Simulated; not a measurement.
# Hg2Na2, PBE0: a self-consistent calculation at fixed positions

Program: an electronic-structure code (development build), plane waves with its own PAW datasets. The cell is a known structure type with other elements put in, at an estimated volume. It was generated, and needn't be a real material.

## Input

Lengths are in Å, energies in eV and positions fractional. Keys for the starting density, mixing and convergence are left out.

```yaml
crystal:
  lattice:
    - [0.0, 3.601278, 3.601278]
    - [3.601278, 0.0, 3.601278]
    - [3.601278, 3.601278, 0.0]
  atoms:
    - { symbol: Hg, position: [0.5, 0.5, 0.5] }
    - { symbol: Hg, position: [0.75, 0.75, 0.75] }
    - { symbol: Na, position: [0.0, 0.0, 0.0] }
    - { symbol: Na, position: [0.25, 0.25, 0.25] }
kpoints:
  mp_grid: { grid: [3, 3, 3], shift: [0, 0, 0] }
magnetization:
  spin_polarized: false
scf:
  occupations: { method: fermi_dirac }
hamiltonian:
  pseudopotentials: { kind: paw }
  xc: pbe0
basis:
  ecutwfc: 420
```

## Result

The hybrid ran on the mesh above. Its free energy and density were then corrected to a 4×4×4 mesh, by adding the change that a PBE run showed between the two meshes.

- Free energy: -30601.9033 eV per cell, -7650.4758 eV per atom (its zero depends on the PAW datasets)
- Valence electrons: 58
- k-points at the start of the run: 4
- Spin: not polarised

Electrons near each atom are the smooth valence density's integral over a sphere (radii in Å: Hg 1.40, Na 1.40). The spheres may overlap, only waves up to 11 Å⁻¹ are summed, and the values aren't ionic charges.

| Atom | Electrons |
|---|---|
| Hg 1 | 18.55 |
| Hg 2 | 18.55 |
| Na 3 | 8.30 |
| Na 4 | 8.30 |

Long-wave Fourier components of the smooth valence density, as the integral over the cell of the density times exp(-iG·r), in electrons:

| h k l | d, Å | Re | Im |
|---|---|---|---|
| 0 0 1 | 4.158 | -8.05 | 8.05 |
| 0 1 0 | 4.158 | -8.05 | 8.05 |
| 1 0 0 | 4.158 | -8.05 | 8.05 |
| 1 1 1 | 4.158 | -8.05 | -8.05 |
| 0 1 -1 | 2.546 | 33.6 | 0.00 |
| 1 0 -1 | 2.546 | 33.6 | 0.00 |
| 1 1 2 | 2.546 | 33.6 | 0.00 |
| 1 2 1 | 2.546 | 33.6 | 0.00 |
| 1 -1 0 | 2.546 | 33.6 | 0.00 |
| 2 1 1 | 2.546 | 33.6 | 0.00 |
| 0 1 2 | 2.172 | -3.10 | -3.10 |
| 0 2 1 | 2.172 | -3.10 | -3.10 |
| 1 0 2 | 2.172 | -3.10 | -3.10 |
| 1 1 -1 | 2.172 | -3.10 | 3.10 |

This state isn't known to be the ground state.
